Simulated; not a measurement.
# Ru4Sb8, revPBE: a self-consistent calculation at fixed positions

Program: an electronic-structure code (development build), plane waves with its own PAW datasets. The cell is strained, with displaced atoms. It was generated, and needn't be a real material.

## Input

Lengths are in Å, energies in eV and positions fractional. Keys for the starting density, mixing and convergence are left out.

```yaml
crystal:
  lattice:
    - [6.071612, -0.008238, -0.000433]
    - [-0.009239, 6.771557, -0.012551]
    - [-0.000463, -0.011956, 6.458582]
  atoms:
    - { symbol: Ru, position: [0.974991, 0.996156, 0.001884] }
    - { symbol: Ru, position: [0.02147, 0.986842, 0.527392] }
    - { symbol: Ru, position: [0.48945, 0.490131, 0.296578] }
    - { symbol: Ru, position: [0.522324, 0.51201, 0.722001] }
    - { symbol: Sb, position: [0.180978, 0.353372, 0.962616] }
    - { symbol: Sb, position: [0.184012, 0.338712, 0.498795] }
    - { symbol: Sb, position: [0.82484, 0.629081, 0.017698] }
    - { symbol: Sb, position: [0.799954, 0.640178, 0.513311] }
    - { symbol: Sb, position: [0.683259, 0.173771, 0.251984] }
    - { symbol: Sb, position: [0.65008, 0.156592, 0.759672] }
    - { symbol: Sb, position: [0.310041, 0.854343, 0.235042] }
    - { symbol: Sb, position: [0.338215, 0.895161, 0.753902] }
kpoints:
  mp_grid: { grid: [3, 3, 3], shift: [0.5, 0.5, 0.5] }
magnetization:
  spin_polarized: false
scf:
  occupations: { method: fermi_dirac }
  lower_state_search: "off"
hamiltonian:
  pseudopotentials: { kind: paw }
  xc: revpbe
basis:
  ecutwfc: 420
```

## Result

- Free energy: -75460.4254 eV per cell, -6288.3688 eV per atom (its zero depends on the PAW datasets)
- Energy extrapolated to zero smearing: -75460.3391 eV per cell
- Valence electrons: 184
- k-points at the start of the run: 14
- Spin: not polarised

Electrons near each atom are the smooth valence density's integral over a sphere (radii in Å: Ru 1.40, Sb 1.40). The spheres may overlap, only waves up to 11 Å⁻¹ are summed, and the values aren't ionic charges.

| Atom | Electrons |
|---|---|
| Ru 1 | 15.15 |
| Ru 2 | 15.20 |
| Ru 3 | 15.40 |
| Ru 4 | 15.44 |
| Sb 5 | 13.09 |
| Sb 6 | 13.26 |
| Sb 7 | 13.13 |
| Sb 8 | 13.39 |
| Sb 9 | 13.17 |
| Sb 10 | 13.27 |
| Sb 11 | 13.11 |
| Sb 12 | 13.30 |

Long-wave Fourier components of the smooth valence density, as its integral over the cell times exp(-iG·r), in electrons:

| h k l | d, Å | Re | Im |
|---|---|---|---|
| 0 1 0 | 6.771 | -0.57 | -4.36 |
| 0 0 1 | 6.458 | -4.68 | 5.27 |
| 1 0 0 | 6.072 | -4.01 | 0.87 |
| 0 1 -1 | 4.682 | 4.40 | -3.35 |
| 0 1 1 | 4.665 | 7.95 | 3.79 |
| 1 -1 0 | 4.527 | 27.4 | -9.73 |
| 1 1 0 | 4.514 | 24.0 | -4.44 |
| 1 0 -1 | 4.424 | 6.14 | 3.77 |
| 1 0 1 | 4.423 | 7.35 | 1.22 |
| 1 -1 1 | 3.711 | -9.18 | 6.54 |
| 1 1 -1 | 3.705 | -7.80 | 10.6 |
| 1 -1 -1 | 3.703 | -10.5 | -0.33 |
| 1 1 1 | 3.696 | -1.13 | -3.36 |
| 0 2 0 | 3.386 | 23.8 | 2.76 |

This state isn't known to be the ground state.
